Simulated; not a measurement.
# MoTi2S4, a composed functional: a self-consistent calculation at fixed positions

Program: an electronic-structure code (development build), plane waves with its own PAW datasets. The cell is a known structure type with other elements put in, at an estimated volume. It was generated, and needn't be a real material.

## Input

Lengths are in Å, energies in eV and positions fractional. Keys for the starting density, mixing and convergence are left out.

```yaml
crystal:
  lattice:
    - [0.0, 3.451682, 0.0]
    - [5.97843, 0.0, 0.0]
    - [-2.978741, 1.725841, -5.99951]
  atoms:
    - { symbol: Mo, position: [0.0, 0.0, 0.0] }
    - { symbol: Ti, position: [0.25, 0.75, 0.5] }
    - { symbol: Ti, position: [0.75, 0.25, 0.5] }
    - { symbol: S, position: [0.375, 0.95833, 0.25] }
    - { symbol: S, position: [0.625, 0.04167, 0.75] }
    - { symbol: S, position: [0.875, 0.45833, 0.25] }
    - { symbol: S, position: [0.125, 0.54167, 0.75] }
kpoints:
  mp_grid: { grid: [5, 4, 3], shift: [0.5, 0.0, 0.0] }
magnetization:
  spin_polarized: false
scf:
  occupations: { method: fermi_dirac }
  lower_state_search: "off"
hamiltonian:
  pseudopotentials: { kind: paw }
  xc: { exchange: r2scan, correlation: pbe }
basis:
  ecutwfc: 500
```

## Result

- Free energy: -13608.1614 eV per cell, -1944.0231 eV per atom (its zero depends on the PAW datasets)
- Energy extrapolated to zero smearing: -13608.0721 eV per cell
- Valence electrons: 62
- k-points at the start of the run: 31
- Spin: not polarised

Electrons near each atom are the smooth valence density's integral over a sphere (radii in Å: Mo 1.40, Ti 1.40, S 1.32). The spheres may overlap, only waves up to 11 Å⁻¹ are summed, and the values aren't ionic charges.

| Atom | Electrons |
|---|---|
| Mo 1 | 12.66 |
| Ti 2 | 10.94 |
| Ti 3 | 10.94 |
| S 4 | 5.61 |
| S 5 | 5.61 |
| S 6 | 5.48 |
| S 7 | 5.48 |

Long-wave Fourier components of the smooth valence density, as its integral over the cell times exp(-iG·r), in electrons:

| h k l | d, Å | Re | Im |
|---|---|---|---|
| 0 0 1 | 6.000 | -8.68 | 0.00 |
| 0 1 0 | 5.355 | 11.2 | 0.00 |
| 0 1 -1 | 5.347 | 11.3 | 0.00 |
| 0 1 1 | 3.327 | 8.41 | 0.00 |
| 0 1 -2 | 3.322 | 8.40 | 0.00 |
| 1 0 0 | 3.317 | 8.44 | 0.00 |
| 1 0 1 | 3.317 | 8.44 | 0.00 |
| 0 0 2 | 3.000 | 11.5 | 0.00 |
| 1 1 0 | 2.989 | 16.9 | 0.00 |
| 1 -1 1 | 2.989 | 16.9 | 0.00 |
| 0 2 -1 | 2.989 | 16.9 | 0.00 |
| 0 2 0 | 2.677 | 0.89 | 0.00 |
| 1 1 1 | 2.676 | -13.6 | 0.00 |
| 1 -1 0 | 2.676 | -13.6 | 0.00 |

This state isn't known to be the ground state.
